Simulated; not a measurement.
# F22, r2SCAN: a self-consistent calculation at fixed positions

Program: an electronic-structure code (development build), plane waves with its own PAW datasets. The cell is a slab in vacuum. It was generated, and needn't be a real material.

## Input

Lengths are in Å, energies in eV and positions fractional. Keys for the starting density, mixing and convergence are left out.

```yaml
crystal:
  lattice:
    - [2.683908, 0.0, 0.0]
    - [1.303585, -2.33209, 0.0]
    - [0.0, 0.0, 59.147925]
  atoms:
    - { symbol: F, position: [0.319435, 0.391956, 0.05606] }
    - { symbol: F, position: [0.337784, 0.41249, 0.123464] }
    - { symbol: F, position: [0.110854, 0.539134, 0.193573] }
    - { symbol: F, position: [0.170487, 0.60424, 0.265491] }
    - { symbol: F, position: [0.158646, 0.467519, 0.333657] }
    - { symbol: F, position: [0.004342, 0.731133, 0.401804] }
    - { symbol: F, position: [0.04322, 0.558651, 0.472238] }
    - { symbol: F, position: [0.8843, 0.665035, 0.540917] }
    - { symbol: F, position: [0.986956, 0.663498, 0.612235] }
    - { symbol: F, position: [0.745366, 0.8038, 0.68159] }
    - { symbol: F, position: [0.668845, 0.881582, 0.753942] }
    - { symbol: F, position: [0.810568, 0.67889, 0.0181] }
    - { symbol: F, position: [0.628606, 0.720709, 0.087148] }
    - { symbol: F, position: [0.571751, 0.830278, 0.157566] }
    - { symbol: F, position: [0.431053, 0.847596, 0.228092] }
    - { symbol: F, position: [0.510096, 0.85703, 0.304034] }
    - { symbol: F, position: [0.399872, 0.867514, 0.364177] }
    - { symbol: F, position: [0.418593, 0.873857, 0.436271] }
    - { symbol: F, position: [0.272397, 0.96531, 0.507337] }
    - { symbol: F, position: [0.349248, 0.868106, 0.582673] }
    - { symbol: F, position: [0.292132, 0.048157, 0.653813] }
    - { symbol: F, position: [0.015978, 0.246516, 0.721965] }
kpoints:
  mp_grid: { grid: [8, 8, 1], shift: [0.0, 0.5, 0.0] }
magnetization:
  spin_polarized: false
scf:
  occupations: { method: fermi_dirac, width: 0.0412 }
  lower_state_search: "off"
hamiltonian:
  pseudopotentials: { kind: paw }
  xc: r2scan
basis:
  ecutwfc: 500
```

## Result

- Free energy: -17721.1472 eV per cell, -805.5067 eV per atom (its zero depends on the PAW datasets)
- Energy extrapolated to zero smearing: -17720.9004 eV per cell
- Valence electrons: 154
- k-points at the start of the run: 32
- Spin: not polarised

Electrons near each atom are the smooth valence density's integral over a sphere (radii in Å: F 0.96). The spheres may overlap, only waves up to 11 Å⁻¹ are summed, and the values aren't ionic charges.

| Atom | Electrons |
|---|---|
| F 1 | 6.25 |
| F 2 | 6.25 |
| F 3 | 6.25 |
| F 4 | 6.25 |
| F 5 | 6.25 |
| F 6 | 6.25 |
| F 7 | 6.25 |
| F 8 | 6.25 |
| F 9 | 6.27 |
| F 10 | 6.27 |
| F 11 | 6.25 |
| F 12 | 6.25 |
| F 13 | 6.25 |
| F 14 | 6.25 |
| F 15 | 6.25 |
| F 16 | 6.26 |
| F 17 | 6.26 |
| F 18 | 6.25 |
| F 19 | 6.25 |
| F 20 | 6.25 |
| F 21 | 6.27 |
| F 22 | 6.26 |

Long-wave Fourier components of the smooth valence density, as its integral over the cell times exp(-iG·r), in electrons:

| h k l | d, Å | Re | Im |
|---|---|---|---|
| 0 0 1 | 59.148 | -31.5 | -27.9 |
| 0 0 2 | 29.574 | -5.17 | -30.3 |
| 0 0 3 | 19.716 | 11.1 | -16.5 |
| 0 0 4 | 14.787 | 2.40 | -1.98 |
| 0 0 5 | 11.830 | -6.71 | -0.93 |
| 0 0 6 | 9.858 | -2.00 | -8.66 |
| 0 0 7 | 8.450 | -0.21 | -11.0 |
| 0 0 8 | 7.394 | 2.58 | 0.26 |
| 0 0 9 | 6.572 | 0.52 | 1.55 |
| 0 0 10 | 5.915 | -3.67 | -4.58 |
| 0 0 11 | 5.377 | -4.71 | -4.86 |
| 0 0 12 | 4.929 | 11.3 | -4.55 |
| 0 0 13 | 4.550 | -0.47 | 7.90 |
| 0 0 14 | 4.225 | -5.94 | -8.15 |

This state isn't known to be the ground state.
